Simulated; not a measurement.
# ZrBr, r2SCAN: a self-consistent calculation at fixed positions

Program: an electronic-structure code (development build), plane waves with its own PAW datasets. The cell is a known structure type with other elements put in, at an estimated volume. It was generated, and needn't be a real material.

## Input

Lengths are in Å, energies in eV and positions fractional. Keys for the starting density, mixing and convergence are left out.

```yaml
crystal:
  lattice:
    - [0.0, 2.892874, 2.892874]
    - [2.892874, 0.0, 2.892874]
    - [2.892874, 2.892874, 0.0]
  atoms:
    - { symbol: Zr, position: [0.0, 0.0, 0.0] }
    - { symbol: Br, position: [0.5, 0.5, 0.5] }
kpoints:
  mp_grid: { grid: [5, 5, 5], shift: [0.0, 0.0, 0.0] }
magnetization:
  spin_polarized: false
scf:
  occupations: { method: methfessel_paxton, width: 0.0372 }
  lower_state_search: "off"
hamiltonian:
  pseudopotentials: { kind: paw }
  xc: r2scan
basis:
  ecutwfc: 500
```

## Result

- Free energy: -6987.6282 eV per cell, -3493.8141 eV per atom (its zero depends on the PAW datasets)
- Energy extrapolated to zero smearing: -6987.6280 eV per cell
- Valence electrons: 19
- k-points at the start of the run: 10
- Spin: not polarised

Electrons near each atom are the smooth valence density's integral over a sphere (radii in Å: Zr 1.40, Br 1.40). The spheres may overlap, only waves up to 11 Å⁻¹ are summed, and the values aren't ionic charges.

| Atom | Electrons |
|---|---|
| Zr 1 | 9.95 |
| Br 2 | 6.26 |

Long-wave Fourier components of the smooth valence density, as its integral over the cell times exp(-iG·r), in electrons:

| h k l | d, Å | Re | Im |
|---|---|---|---|
| 0 0 1 | 3.340 | 3.27 | 0.00 |
| 0 1 0 | 3.340 | 3.27 | 0.00 |
| 1 0 0 | 3.340 | 3.27 | 0.00 |
| 1 1 1 | 3.340 | 3.27 | 0.00 |
| 0 1 1 | 2.893 | 8.22 | 0.00 |
| 1 0 1 | 2.893 | 8.22 | 0.00 |
| 1 1 0 | 2.893 | 8.22 | 0.00 |
| 0 1 -1 | 2.046 | 4.24 | 0.00 |
| 1 0 -1 | 2.046 | 4.24 | 0.00 |
| 1 1 2 | 2.046 | 4.24 | 0.00 |
| 1 -1 0 | 2.046 | 4.24 | 0.00 |
| 1 2 1 | 2.046 | 4.24 | 0.00 |
| 2 1 1 | 2.046 | 4.24 | 0.00 |
| 0 1 2 | 1.744 | 2.09 | 0.00 |

This state isn't known to be the ground state.
